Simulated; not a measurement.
# Ca2Ho2N4, PBE: a self-consistent calculation at fixed positions

Program: an electronic-structure code (development build), plane waves with its own PAW datasets. The cell is a known structure type with other elements put in, at an estimated volume. It was generated, and needn't be a real material.

## Input

Lengths are in Å, energies in eV and positions fractional. Keys for the starting density, mixing and convergence are left out.

```yaml
crystal:
  lattice:
    - [4.239866, 0.0, 0.0]
    - [0.0, 3.892189, 0.0]
    - [0.0, 0.0, 8.1243]
  atoms:
    - { symbol: Ca, position: [0.086, 0.0, 0.849] }
    - { symbol: Ca, position: [0.586, 0.5, 0.151] }
    - { symbol: Ho, position: [0.082, 0.0, 0.41] }
    - { symbol: Ho, position: [0.582, 0.5, 0.59] }
    - { symbol: "N", position: [0.5884, 0.0, 0.4726] }
    - { symbol: "N", position: [0.0884, 0.5, 0.5274] }
    - { symbol: "N", position: [0.1197, 0.0, 0.1627] }
    - { symbol: "N", position: [0.6197, 0.5, 0.8373] }
kpoints:
  mp_grid: { grid: [4, 5, 3], shift: [0.5, 0.0, 0.5] }
magnetization:
  spin_polarized: false
scf:
  occupations: { method: cold, width: 0.0594 }
  lower_state_search: "off"
hamiltonian:
  pseudopotentials: { kind: paw }
  xc: pbe
basis:
  ecutwfc: 420
```

## Result

- Free energy: -27807.8796 eV per cell, -3475.9849 eV per atom (its zero depends on the PAW datasets)
- Energy extrapolated to zero smearing: -27807.8821 eV per cell
- Valence electrons: 82
- k-points at the start of the run: 12
- Spin: not polarised

Electrons near each atom are the smooth valence density's integral over a sphere (radii in Å: Ca 1.40, Ho 1.40, N 1.02). The spheres may overlap, only waves up to 11 Å⁻¹ are summed, and the values aren't ionic charges.

| Atom | Electrons |
|---|---|
| Ca 1 | 8.35 |
| Ca 2 | 8.35 |
| Ho 3 | 19.72 |
| Ho 4 | 19.72 |
| N 5 | 4.90 |
| N 6 | 4.90 |
| N 7 | 4.70 |
| N 8 | 4.70 |

Long-wave Fourier components of the smooth valence density, as its integral over the cell times exp(-iG·r), in electrons:

| h k l | d, Å | Re | Im |
|---|---|---|---|
| 0 0 1 | 8.124 | -26.9 | 0.00 |
| 0 0 2 | 4.062 | 13.4 | 0.00 |
| 1 0 1 | 3.759 | -6.76 | -9.21 |
| 1 0 -1 | 3.759 | 6.76 | 9.21 |
| 0 1 1 | 3.510 | 0.00 | -13.9 |
| 0 1 -1 | 3.510 | 0.00 | 13.9 |
| 1 0 2 | 2.933 | 11.9 | 23.5 |
| 1 0 -2 | 2.933 | -11.9 | -23.5 |
| 1 1 0 | 2.867 | 31.3 | -19.6 |
| 1 -1 0 | 2.867 | 31.3 | -19.6 |
| 0 1 2 | 2.810 | 0.00 | 29.9 |
| 0 1 -2 | 2.810 | 0.00 | -29.9 |
| 0 0 3 | 2.708 | -18.7 | 0.00 |
| 1 1 1 | 2.704 | -5.66 | 1.82 |

This state isn't known to be the ground state.
